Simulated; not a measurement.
# Ca2Cl2F2, r2SCAN: a self-consistent calculation at fixed positions

Program: an electronic-structure code (development build), plane waves with its own PAW datasets. The cell is strained, with displaced atoms. It was generated, and needn't be a real material.

## Input

Lengths are in Å, energies in eV and positions fractional. Keys for the starting density, mixing and convergence are left out.

```yaml
crystal:
  lattice:
    - [3.83978, -0.005078, -0.026353]
    - [-0.005078, 3.837818, -0.001832]
    - [-0.046141, -0.003208, 6.714505]
  atoms:
    - { symbol: Ca, position: [0.270859, 0.366333, 0.180505] }
    - { symbol: Ca, position: [0.727586, 0.739936, 0.853961] }
    - { symbol: Cl, position: [0.298502, 0.26261, 0.656543] }
    - { symbol: Cl, position: [0.720267, 0.772789, 0.369319] }
    - { symbol: F, position: [0.770419, 0.137759, 0.018251] }
    - { symbol: F, position: [0.249388, 0.779113, 0.95071] }
kpoints:
  mp_grid: { grid: [5, 5, 3], shift: [0.5, 0.5, 0.5] }
magnetization:
  spin_polarized: false
scf:
  occupations: { method: gaussian, width: 0.1631 }
  lower_state_search: "off"
hamiltonian:
  pseudopotentials: { kind: paw }
  xc: r2scan
total_charge: -1
basis:
  ecutwfc: 500
```

## Result

- Free energy: -7431.0509 eV per cell, -1238.5085 eV per atom (its zero depends on the PAW datasets)
- Energy extrapolated to zero smearing: -7431.0231 eV per cell
- Valence electrons: 49
- k-points at the start of the run: 38
- Spin: not polarised

Electrons near each atom are the smooth valence density's integral over a sphere (radii in Å: Ca 1.40, Cl 1.28, F 0.96). The spheres may overlap, only waves up to 11 Å⁻¹ are summed, and the values aren't ionic charges.

| Atom | Electrons |
|---|---|
| Ca 1 | 8.73 |
| Ca 2 | 9.32 |
| Cl 3 | 6.36 |
| Cl 4 | 6.36 |
| F 5 | 6.86 |
| F 6 | 6.88 |

Long-wave Fourier components of the smooth valence density, as its integral over the cell times exp(-iG·r), in electrons:

| h k l | d, Å | Re | Im |
|---|---|---|---|
| 0 0 1 | 6.714 | 14.3 | 0.92 |
| 1 0 0 | 3.840 | -3.35 | 0.17 |
| 0 1 0 | 3.838 | 0.34 | 3.11 |
| 0 0 2 | 3.357 | 2.91 | 3.52 |
| 1 0 -1 | 3.353 | 2.81 | 1.30 |
| 0 1 -1 | 3.333 | 7.43 | -0.27 |
| 0 1 1 | 3.330 | -2.41 | 5.06 |
| 1 0 1 | 3.313 | -0.66 | 0.28 |
| 1 -1 0 | 2.718 | 6.74 | 6.56 |
| 1 1 0 | 2.711 | -4.75 | 5.77 |
| 1 0 -2 | 2.545 | 10.9 | 3.47 |
| 0 1 -2 | 2.528 | 22.4 | -0.37 |
| 1 -1 -1 | 2.527 | -10.5 | 4.48 |
| 0 1 2 | 2.526 | -10.1 | 4.80 |

This state isn't known to be the ground state.
